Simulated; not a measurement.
# AsCs2H4O8, a composed functional: a self-consistent calculation at fixed positions

Program: an electronic-structure code (development build), plane waves with its own PAW datasets. The cell is a crystal's, with a point defect. It was generated, and needn't be a real material.

## Input

Lengths are in Å, energies in eV and positions fractional. Keys for the starting density, mixing and convergence are left out.

```yaml
crystal:
  lattice:
    - [-0.027031, 5.676431, 4.015695]
    - [0.029817, -5.657036, 3.988333]
    - [5.861075, -0.039178, -3.999976]
  atoms:
    - { symbol: As, position: [0.745995, 0.259995, 0.503045] }
    - { symbol: Cs, position: [0.499624, 0.495091, 0.008346] }
    - { symbol: Cs, position: [0.239077, 0.744394, 0.495587] }
    - { symbol: H, position: [0.996591, 0.631275, 0.925361] }
    - { symbol: H, position: [0.733755, 0.102283, 0.097396] }
    - { symbol: H, position: [0.832138, 0.971184, 0.583646] }
    - { symbol: H, position: [0.39042, 0.2514, 0.414592] }
    - { symbol: O, position: [0.206133, 0.273558, 0.240717] }
    - { symbol: O, position: [0.050342, 0.98616, 0.765268] }
    - { symbol: O, position: [0.722764, 0.282013, 0.253645] }
    - { symbol: O, position: [0.027368, 0.465757, 0.745012] }
    - { symbol: O, position: [0.047909, 0.783608, 0.057775] }
    - { symbol: O, position: [0.717262, 0.958331, 0.932271] }
    - { symbol: O, position: [0.720471, 0.986812, 0.443701] }
    - { symbol: O, position: [0.535157, 0.276138, 0.556434] }
kpoints:
  mp_grid: { grid: [3, 3, 3], shift: [0.5, 0.0, 0.5] }
magnetization:
  spin_polarized: false
scf:
  occupations: { method: methfessel_paxton, width: 0.0103 }
  lower_state_search: "off"
hamiltonian:
  pseudopotentials: { kind: paw }
  xc: { exchange: { slater: 0.36, rpw86: 0.64 }, correlation: pbe }
basis:
  ecutwfc: 420
```

## Result

- Free energy: -20640.3755 eV per cell, -1376.0250 eV per atom (its zero depends on the PAW datasets)
- Energy extrapolated to zero smearing: -20640.3754 eV per cell
- Valence electrons: 85
- k-points at the start of the run: 14
- Spin: not polarised

Electrons near each atom are the smooth valence density's integral over a sphere (radii in Å: As 1.40, Cs 1.40, H 0.66, O 0.95). The spheres may overlap, only waves up to 11 Å⁻¹ are summed, and the values aren't ionic charges.

| Atom | Electrons |
|---|---|
| As 1 | 16.18 |
| Cs 2 | 6.66 |
| Cs 3 | 6.64 |
| H 4 | 0.98 |
| H 5 | 0.67 |
| H 6 | 0.77 |
| H 7 | 0.82 |
| O 8 | 5.21 |
| O 9 | 5.19 |
| O 10 | 5.63 |
| O 11 | 5.60 |
| O 12 | 5.48 |
| O 13 | 5.32 |
| O 14 | 5.80 |
| O 15 | 5.88 |

Long-wave Fourier components of the smooth valence density, as its integral over the cell times exp(-iG·r), in electrons:

| h k l | d, Å | Re | Im |
|---|---|---|---|
| 0 0 1 | 5.862 | -12.4 | -0.09 |
| 1 0 -1 | 5.733 | 3.89 | -17.1 |
| 0 1 0 | 5.716 | 2.85 | -17.1 |
| 1 0 0 | 5.707 | 3.43 | 15.5 |
| 0 1 -1 | 5.685 | 3.90 | 16.4 |
| 1 -1 0 | 5.667 | -14.1 | -1.32 |
| 1 -1 -1 | 4.095 | 21.4 | 0.59 |
| 1 -1 1 | 4.054 | 21.0 | 0.88 |
| 1 1 -1 | 4.002 | -11.7 | 0.41 |
| 1 0 -2 | 3.364 | -8.99 | 15.8 |
| 0 1 1 | 3.362 | -7.66 | 17.6 |
| 1 0 1 | 3.349 | 6.75 | -3.31 |
| 0 1 -2 | 3.343 | 6.58 | -2.92 |
| 1 1 0 | 3.306 | 17.7 | 17.0 |

This state isn't known to be the ground state.
